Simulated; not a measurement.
# Ru2Ge2, a composed functional: a self-consistent calculation at fixed positions

Program: an electronic-structure code (development build), plane waves with its own PAW datasets. The cell is a crystal's, with a point defect. It was generated, and needn't be a real material.

## Input

Lengths are in Å, energies in eV and positions fractional. Keys for the starting density, mixing and convergence are left out.

```yaml
crystal:
  lattice:
    - [0.012616, 4.251133, 0.014596]
    - [4.241182, 0.012616, 0.019747]
    - [2.103687, 2.114718, -4.987096]
  atoms:
    - { symbol: Ru, position: [0.79752, 0.237797, 0.509918] }
    - { symbol: Ru, position: [0.21294, 0.722533, 0.505917] }
    - { symbol: Ge, position: [0.346474, 0.37863, 0.218751] }
    - { symbol: Ge, position: [0.677111, 0.672902, 0.760083] }
kpoints:
  mp_grid: { grid: [5, 5, 4], shift: [0.5, 0.0, 0.5] }
magnetization:
  spin_polarized: false
scf:
  occupations: { method: methfessel_paxton, width: 0.1564 }
  lower_state_search: "off"
hamiltonian:
  pseudopotentials: { kind: paw }
  xc: { exchange: { rpw86: 0.36, rpbe: 0.64 }, correlation: lda }
basis:
  ecutwfc: 420
```

## Result

- Free energy: -20584.6191 eV per cell, -5146.1548 eV per atom (its zero depends on the PAW datasets)
- Energy extrapolated to zero smearing: -20584.6181 eV per cell
- Valence electrons: 60
- k-points at the start of the run: 50
- Spin: not polarised

Electrons near each atom are the smooth valence density's integral over a sphere (radii in Å: Ru 1.40, Ge 1.40). The spheres may overlap, only waves up to 11 Å⁻¹ are summed, and the values aren't ionic charges.

| Atom | Electrons |
|---|---|
| Ru 1 | 15.28 |
| Ru 2 | 15.25 |
| Ge 3 | 13.29 |
| Ge 4 | 13.62 |

Long-wave Fourier components of the smooth valence density, as the integral over the cell of the density times exp(-iG·r), in electrons:

| h k l | d, Å | Re | Im |
|---|---|---|---|
| 0 0 1 | 5.004 | -23.3 | 1.52 |
| 1 0 0 | 3.922 | -4.81 | 0.63 |
| 0 1 0 | 3.918 | -14.1 | 1.99 |
| 1 0 1 | 3.903 | -26.7 | 0.69 |
| 0 1 1 | 3.892 | -17.6 | 1.91 |
| 1 1 1 | 3.011 | -1.80 | -3.69 |
| 1 -1 0 | 2.994 | 0.49 | 4.70 |
| 0 1 -1 | 2.634 | 13.1 | -2.79 |
| 1 0 -1 | 2.633 | 9.69 | -2.05 |
| 1 0 2 | 2.616 | 9.73 | -0.38 |
| 0 1 2 | 2.610 | 5.59 | -0.27 |
| 1 1 0 | 2.593 | 9.22 | 3.04 |
| 1 -1 1 | 2.571 | 20.0 | -2.67 |
| 1 1 2 | 2.567 | 26.2 | -1.18 |

This state isn't known to be the ground state.
